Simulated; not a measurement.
# Be, LDA: a self-consistent calculation at fixed positions

Program: an electronic-structure code (development build), plane waves with its own PAW datasets. The cell is a known structure type with other elements put in, then strained and with its atoms displaced. It was generated, and needn't be a real material.

## Input

Lengths are in Å, energies in eV and positions fractional. Keys for the starting density, mixing and convergence are left out.

```yaml
crystal:
  lattice:
    - [-1.300586, 1.293657, 1.093613]
    - [1.298101, -1.287344, 1.082948]
    - [1.354082, 1.34084, -1.085961]
  atoms:
    - { symbol: Be, position: [0.02522, 0.015021, 0.040975] }
kpoints:
  mp_grid: { grid: [10, 10, 9], shift: [0.5, 0.0, 0.5] }
magnetization:
  spin_polarized: false
scf:
  occupations: { method: gaussian, width: 0.299 }
  lower_state_search: "off"
hamiltonian:
  pseudopotentials: { kind: paw }
  xc: lda
basis:
  ecutwfc: 420
```

## Result

- Free energy: -88.0793 eV per cell, -88.0793 eV per atom (its zero depends on the PAW datasets)
- Energy extrapolated to zero smearing: -88.0766 eV per cell
- Valence electrons: 2
- k-points at the start of the run: 450
- Spin: not polarised

Electrons near each atom are the smooth valence density's integral over a sphere (radii in Å: Be 1.31). The spheres may overlap, only waves up to 11 Å⁻¹ are summed, and the values aren't ionic charges.

| Atom | Electrons |
|---|---|
| Be 1 | 2.50 |

Long-wave Fourier components of the smooth valence density, as its integral over the cell times exp(-iG·r), in electrons:

| h k l | d, Å | Re | Im |
|---|---|---|---|
| 0 0 1 | 1.907 | 0.06 | -0.02 |
| 1 0 -1 | 1.684 | -0.06 | -0.01 |
| 1 0 0 | 1.682 | -0.06 | 0.01 |
| 0 1 0 | 1.680 | -0.06 | 0.01 |
| 0 1 -1 | 1.673 | -0.06 | -0.01 |
| 1 -1 -1 | 1.325 | -0.04 | -0.01 |
| 1 -1 1 | 1.316 | -0.04 | 0.01 |
| 1 1 -1 | 1.088 | -0.03 | 0.00 |
| 0 1 1 | 1.053 | -0.02 | 0.01 |
| 1 0 -2 | 1.053 | -0.02 | -0.01 |
| 1 0 1 | 1.052 | -0.02 | 0.01 |
| 0 1 -2 | 1.048 | -0.02 | -0.01 |
| 2 -1 -1 | 1.029 | -0.02 | 0.00 |
| 2 -1 0 | 1.027 | -0.02 | 0.01 |

This state isn't known to be the ground state.
